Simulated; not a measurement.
# O2NiNa, r2SCAN +U: a self-consistent calculation at fixed positions

Program: an electronic-structure code (development build), plane waves with its own PAW datasets. The cell is strained, with displaced atoms. It was generated, and needn't be a real material.

## Input

Lengths are in Å, energies in eV and positions fractional. Keys for the starting density, mixing and convergence are left out.

```yaml
crystal:
  lattice:
    - [-0.055576, 2.754252, 0.035536]
    - [2.645574, -1.428913, 0.025494]
    - [-0.807595, 1.325813, -5.082469]
  atoms:
    - { symbol: O, position: [0.267971, 0.739479, 0.201015] }
    - { symbol: O, position: [0.721656, 0.24749, 0.802789] }
    - { symbol: Ni, position: [0.003752, 0.998754, 0.007212] }
    - { symbol: Na, position: [0.513228, 0.506918, 0.503095] }
kpoints:
  mp_grid: { grid: [7, 7, 4], shift: [0.5, 0.0, 0.0] }
magnetization:
  spin_polarized: true
scf:
  occupations: { method: fermi_dirac, width: 0.0459 }
hamiltonian:
  pseudopotentials: { kind: paw }
  xc: r2scan
  hubbard:
    projectors: atomic
    sites: [{ species: Ni, l: d, u_eff: 1.73 }]
    double_counting: amf
basis:
  ecutwfc: 500
```

## Result

- Free energy: -8471.7600 eV per cell, -2117.9400 eV per atom (its zero depends on the PAW datasets)
- Energy extrapolated to zero smearing: -8471.7596 eV per cell
- Valence electrons: 39
- k-points at the start of the run: 99
- Spin: collinear
- Total spin moment of the cell: about 1.0 μB

Electrons near each atom are the smooth valence density's integral over a sphere (radii in Å: O 0.95, Ni 1.38, Na 1.40). The spheres may overlap, only waves up to 11 Å⁻¹ are summed, and the values aren't ionic charges. The spin moments are the program's own, from other spheres that don't overlap.

| Atom | Electrons | Spin moment, μB |
|---|---|---|
| O 1 | 5.76 | 0.05 |
| O 2 | 5.75 | 0.04 |
| Ni 3 | 18.52 | 0.87 |
| Na 4 | 8.75 | 0.00 |

Eigenvalues of the Hubbard occupation matrices (spin up; spin down):

- Ni 3 3d: 0.62 0.99 1.00 1.00 1.00; 0.34 0.48 0.99 1.00 1.00

Long-wave Fourier components of the smooth valence density, as its integral over the cell times exp(-iG·r), in electrons:

| h k l | d, Å | Re | Im |
|---|---|---|---|
| 0 0 1 | 5.085 | 11.5 | -0.60 |
| 0 1 0 | 2.579 | 5.98 | 0.37 |
| 0 0 2 | 2.543 | 12.0 | -1.20 |
| 0 1 -1 | 2.474 | 10.8 | 0.10 |
| 1 -1 1 | 2.435 | 4.80 | -0.53 |
| 1 0 0 | 2.376 | 4.78 | 0.18 |
| 1 -1 0 | 2.373 | 10.4 | -0.55 |
| 1 0 1 | 2.272 | 10.2 | -1.54 |
| 0 1 1 | 2.159 | 22.9 | -0.59 |
| 1 -1 2 | 2.054 | 21.7 | -1.91 |
| 1 0 -1 | 2.050 | 21.8 | 0.14 |
| 0 1 -2 | 1.985 | 1.63 | 0.82 |
| 1 -1 -1 | 1.946 | 2.28 | 0.23 |
| 1 0 2 | 1.864 | 2.20 | -0.53 |

This state isn't known to be the ground state.
